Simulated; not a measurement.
# IYbBi2O4, a composed functional: a self-consistent calculation at fixed positions

Program: an electronic-structure code (development build), plane waves with its own PAW datasets. The cell is a slab in vacuum. It was generated, and needn't be a real material.

## Input

Lengths are in Å, energies in eV and positions fractional. Keys for the starting density, mixing and convergence are left out.

```yaml
crystal:
  lattice:
    - [10.242656, 0.0, 0.0]
    - [0.051686, 3.98604, 0.0]
    - [0.0, 0.0, 19.74904859]
  atoms:
    - { symbol: I, position: [0.451078, 0.011673, 0.45375133] }
    - { symbol: Yb, position: [0.908529, 0.026227, 0.53965725] }
    - { symbol: Bi, position: [0.62067, 0.605879, 0.56959952] }
    - { symbol: Bi, position: [0.181791, 0.504264, 0.49384574] }
    - { symbol: O, position: [0.786555, 0.553758, 0.50245939] }
    - { symbol: O, position: [0.848184, 0.041949, 0.43040048] }
    - { symbol: O, position: [0.997979, 0.450162, 0.56106979] }
    - { symbol: O, position: [0.069967, 0.040556, 0.45827161] }
kpoints:
  mp_grid: { grid: [2, 5, 1], shift: [0.0, 0.5, 0.0] }
magnetization:
  spin_polarized: false
scf:
  occupations: { method: fermi_dirac, width: 0.0247 }
  lower_state_search: "off"
hamiltonian:
  pseudopotentials: { kind: paw }
  xc: { exchange: slater, correlation: pbe }
efield:
  axis: 3
  dipole_correction: true
basis:
  ecutwfc: 420
```

## Result

- Free energy: -46930.4941 eV per cell, -5866.3118 eV per atom (its zero depends on the PAW datasets)
- Energy extrapolated to zero smearing: -46930.4828 eV per cell
- Valence electrons: 95
- k-points at the start of the run: 6
- Spin: not polarised

Electrons near each atom are the smooth valence density's integral over a sphere (radii in Å: I 1.40, Yb 1.40, Bi 1.40, O 0.95). The spheres may overlap, only waves up to 11 Å⁻¹ are summed, and the values aren't ionic charges.

| Atom | Electrons |
|---|---|
| I 1 | 14.97 |
| Yb 2 | 22.31 |
| Bi 3 | 12.69 |
| Bi 4 | 12.57 |
| O 5 | 5.38 |
| O 6 | 5.20 |
| O 7 | 5.58 |
| O 8 | 5.40 |

Long-wave Fourier components of the smooth valence density, as its integral over the cell times exp(-iG·r), in electrons:

| h k l | d, Å | Re | Im |
|---|---|---|---|
| 0 0 1 | 19.749 | -89.7 | 4.80 |
| 1 0 0 | 10.242 | 15.6 | 12.8 |
| 0 0 2 | 9.874 | 75.2 | -8.39 |
| 1 0 1 | 9.092 | -23.1 | -7.29 |
| 1 0 -1 | 9.092 | -8.10 | -15.3 |
| 1 0 2 | 7.109 | 29.1 | -0.79 |
| 1 0 -2 | 7.109 | 1.65 | 15.2 |
| 0 0 3 | 6.583 | -54.9 | 10.1 |
| 1 0 3 | 5.538 | -32.3 | 10.1 |
| 1 0 -3 | 5.538 | 3.23 | -13.6 |
| 2 0 0 | 5.121 | 15.2 | 9.94 |
| 2 0 1 | 4.957 | -10.7 | -8.50 |
| 2 0 -1 | 4.957 | -17.2 | -11.1 |
| 0 0 4 | 4.937 | 33.0 | -9.81 |

This state isn't known to be the ground state.
